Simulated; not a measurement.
# Ge4Os4, PBE: a self-consistent calculation at fixed positions

Program: an electronic-structure code (development build), plane waves with its own PAW datasets. The cell is a known structure type with other elements put in, then strained and with its atoms displaced. It was generated, and needn't be a real material.

## Input

Lengths are in Å, energies in eV and positions fractional. Keys for the starting density, mixing and convergence are left out.

```yaml
crystal:
  lattice:
    - [4.867775, -0.097674, -0.038867]
    - [-0.097674, 4.746174, 0.13419]
    - [-0.038867, 0.13419, 5.09757]
  atoms:
    - { symbol: Ge, position: [0.867295, 0.852458, 0.832254] }
    - { symbol: Ge, position: [0.649937, 0.161405, 0.362589] }
    - { symbol: Ge, position: [0.351265, 0.641287, 0.171381] }
    - { symbol: Ge, position: [0.186914, 0.358336, 0.656172] }
    - { symbol: Os, position: [0.124806, 0.133396, 0.153862] }
    - { symbol: Os, position: [0.398449, 0.915092, 0.632042] }
    - { symbol: Os, position: [0.654518, 0.363754, 0.885546] }
    - { symbol: Os, position: [0.896289, 0.636985, 0.368213] }
kpoints:
  mp_grid: { grid: [4, 4, 4], shift: [0.0, 0.0, 0.0] }
magnetization:
  spin_polarized: false
scf:
  occupations: { method: fermi_dirac, width: 0.0197 }
  lower_state_search: "off"
hamiltonian:
  pseudopotentials: { kind: paw }
  xc: pbe
basis:
  ecutwfc: 420
```

## Result

- Free energy: -62715.2165 eV per cell, -7839.4021 eV per atom (its zero depends on the PAW datasets)
- Energy extrapolated to zero smearing: -62715.2138 eV per cell
- Valence electrons: 120
- k-points at the start of the run: 36
- Spin: not polarised

Electrons near each atom are the smooth valence density's integral over a sphere (radii in Å: Ge 1.40, Os 1.40). The spheres may overlap, only waves up to 11 Å⁻¹ are summed, and the values aren't ionic charges.

| Atom | Electrons |
|---|---|
| Ge 1 | 13.42 |
| Ge 2 | 13.85 |
| Ge 3 | 13.34 |
| Ge 4 | 13.48 |
| Os 5 | 15.01 |
| Os 6 | 15.27 |
| Os 7 | 14.97 |
| Os 8 | 15.02 |

Long-wave Fourier components of the smooth valence density, as its integral over the cell times exp(-iG·r), in electrons:

| h k l | d, Å | Re | Im |
|---|---|---|---|
| 0 0 1 | 5.091 | -3.26 | -1.40 |
| 1 0 0 | 4.864 | 0.24 | -0.42 |
| 0 1 0 | 4.738 | 1.29 | -3.55 |
| 0 1 1 | 3.566 | -2.07 | 1.82 |
| 1 0 -1 | 3.542 | 4.35 | 4.86 |
| 1 0 1 | 3.493 | -0.09 | -0.83 |
| 1 -1 0 | 3.464 | -0.94 | -3.48 |
| 0 1 -1 | 3.379 | -3.18 | -3.77 |
| 1 1 0 | 3.328 | -2.04 | 4.45 |
| 1 -1 -1 | 2.932 | 15.3 | -6.34 |
| 1 1 1 | 2.823 | 17.8 | -14.1 |
| 1 -1 1 | 2.800 | 17.8 | 6.86 |
| 1 1 -1 | 2.750 | 22.1 | 6.64 |
| 0 0 2 | 2.546 | -16.8 | 1.16 |

This state isn't known to be the ground state.
